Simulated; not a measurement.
# SnAg2, r2SCAN: a self-consistent calculation at fixed positions

Program: an electronic-structure code (development build), plane waves with its own PAW datasets. The system is an isolated atom, molecule or cluster in a periodic box.

## Input

Lengths are in Å, energies in eV and positions fractional. Keys for the starting density, mixing and convergence are left out.

```yaml
crystal:
  lattice:
    - [8.804604, 0.0, 0.0]
    - [0.0, 8.818177, 0.0]
    - [0.0, 0.0, 11.761526]
  atoms:
    - { symbol: Sn, position: [0.432189633, 0.558581054, 0.511661011] }
    - { symbol: Ag, position: [0.552933409, 0.431524389, 0.676465556] }
    - { symbol: Ag, position: [0.567810367, 0.568475611, 0.323534444] }
kpoints:
  mp_grid: { grid: [1, 1, 1], shift: [0.0, 0.0, 0.0] }
magnetization:
  spin_polarized: false
scf:
  occupations: { method: fermi_dirac }
  lower_state_search: "off"
hamiltonian:
  pseudopotentials: { kind: paw }
  xc: r2scan
basis:
  ecutwfc: 500
```

## Result

- Free energy: -21240.9545 eV per cell, -7080.3182 eV per atom (its zero depends on the PAW datasets)
- Energy extrapolated to zero smearing: -21240.9410 eV per cell
- Valence electrons: 52
- k-points at the start of the run: 1
- Spin: not polarised

Electrons near each atom are the smooth valence density's integral over a sphere (radii in Å: Sn 1.40, Ag 1.40). The spheres may overlap, only waves up to 11 Å⁻¹ are summed, and the values aren't ionic charges.

| Atom | Electrons |
|---|---|
| Sn 1 | 12.20 |
| Ag 2 | 18.03 |
| Ag 3 | 18.01 |

Long-wave Fourier components of the smooth valence density, as its integral over the cell times exp(-iG·r), in electrons:

| h k l | d, Å | Re | Im |
|---|---|---|---|
| 0 0 1 | 11.761 | -29.9 | 0.97 |
| 0 1 0 | 8.818 | -44.8 | 4.68 |
| 1 0 0 | 8.805 | -45.1 | 7.96 |
| 0 1 1 | 7.055 | 38.6 | -5.34 |
| 0 1 -1 | 7.055 | 13.2 | -3.58 |
| 1 0 1 | 7.048 | 27.5 | -2.09 |
| 1 0 -1 | 7.048 | 24.0 | 0.58 |
| 1 1 0 | 6.231 | 40.4 | -10.5 |
| 1 -1 0 | 6.231 | 37.7 | -3.21 |
| 0 0 2 | 5.881 | -8.61 | -1.70 |
| 1 1 1 | 5.506 | -36.7 | 10.1 |
| 1 1 -1 | 5.506 | -11.2 | -1.61 |
| 1 -1 1 | 5.506 | -11.1 | -6.43 |
| 1 -1 -1 | 5.506 | -30.5 | 0.48 |

This state isn't known to be the ground state.
